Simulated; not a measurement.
# NiSi3P4, r2SCAN: a self-consistent calculation at fixed positions

Program: an electronic-structure code (development build), plane waves with its own PAW datasets. The cell is strained, with displaced atoms. It was generated, and needn't be a real material.

## Input

Lengths are in Å, energies in eV and positions fractional. Keys for the starting density, mixing and convergence are left out.

```yaml
crystal:
  lattice:
    - [-0.03198, 5.179506, 0.015391]
    - [5.166277, -0.03198, -0.080447]
    - [2.647832, 2.558326, -5.268686]
  atoms:
    - { symbol: Ni, position: [0.012131, 0.002538, 0.998607] }
    - { symbol: Si, position: [0.496996, 0.507912, 0.991715] }
    - { symbol: P, position: [0.634561, 0.124528, 0.238838] }
    - { symbol: P, position: [0.885967, 0.879006, 0.7651] }
    - { symbol: P, position: [0.126561, 0.644232, 0.237901] }
    - { symbol: P, position: [0.372254, 0.356855, 0.766727] }
    - { symbol: Si, position: [0.254235, 0.756571, 0.500468] }
    - { symbol: Si, position: [0.749085, 0.244861, 0.493333] }
kpoints:
  mp_grid: { grid: [4, 4, 4], shift: [0.0, 0.0, 0.0] }
magnetization:
  spin_polarized: false
scf:
  occupations: { method: tetrahedron }
  lower_state_search: "off"
hamiltonian:
  pseudopotentials: { kind: paw }
  xc: r2scan
basis:
  ecutwfc: 500
```

## Result

- Free energy: -10801.3101 eV per cell, -1350.1638 eV per atom (its zero depends on the PAW datasets)
- Valence electrons: 50
- k-points at the start of the run: 36
- Spin: not polarised

Electrons near each atom are the smooth valence density's integral over a sphere (radii in Å: Ni 1.38, Si 1.40, P 1.39). The spheres may overlap, only waves up to 11 Å⁻¹ are summed, and the values aren't ionic charges.

| Atom | Electrons |
|---|---|
| Ni 1 | 18.37 |
| Si 2 | 3.74 |
| P 3 | 4.95 |
| P 4 | 4.95 |
| P 5 | 4.98 |
| P 6 | 5.03 |
| Si 7 | 3.61 |
| Si 8 | 3.59 |

Long-wave Fourier components of the smooth valence density, as the integral over the cell of the density times exp(-iG·r), in electrons:

| h k l | d, Å | Re | Im |
|---|---|---|---|
| 0 0 1 | 5.234 | 15.0 | 0.17 |
| 0 1 1 | 4.689 | 14.0 | -0.12 |
| 1 0 0 | 4.652 | 13.9 | -1.34 |
| 1 0 1 | 4.632 | 14.1 | -1.20 |
| 0 1 0 | 4.575 | 14.4 | -0.18 |
| 1 -1 0 | 3.679 | 13.4 | -1.24 |
| 1 1 1 | 3.635 | 13.3 | -0.91 |
| 1 -1 -1 | 3.048 | 16.9 | -8.45 |
| 1 1 2 | 3.011 | 16.3 | -8.10 |
| 1 -1 1 | 2.974 | 16.9 | 6.38 |
| 1 1 0 | 2.961 | 16.7 | 5.60 |
| 0 1 2 | 2.934 | 12.5 | 0.01 |
| 1 0 -1 | 2.901 | 12.4 | -1.20 |
| 1 0 2 | 2.886 | 12.3 | -0.92 |

This state isn't known to be the ground state. Spin polarisation was switched off, and a magnetic state may lie much lower.
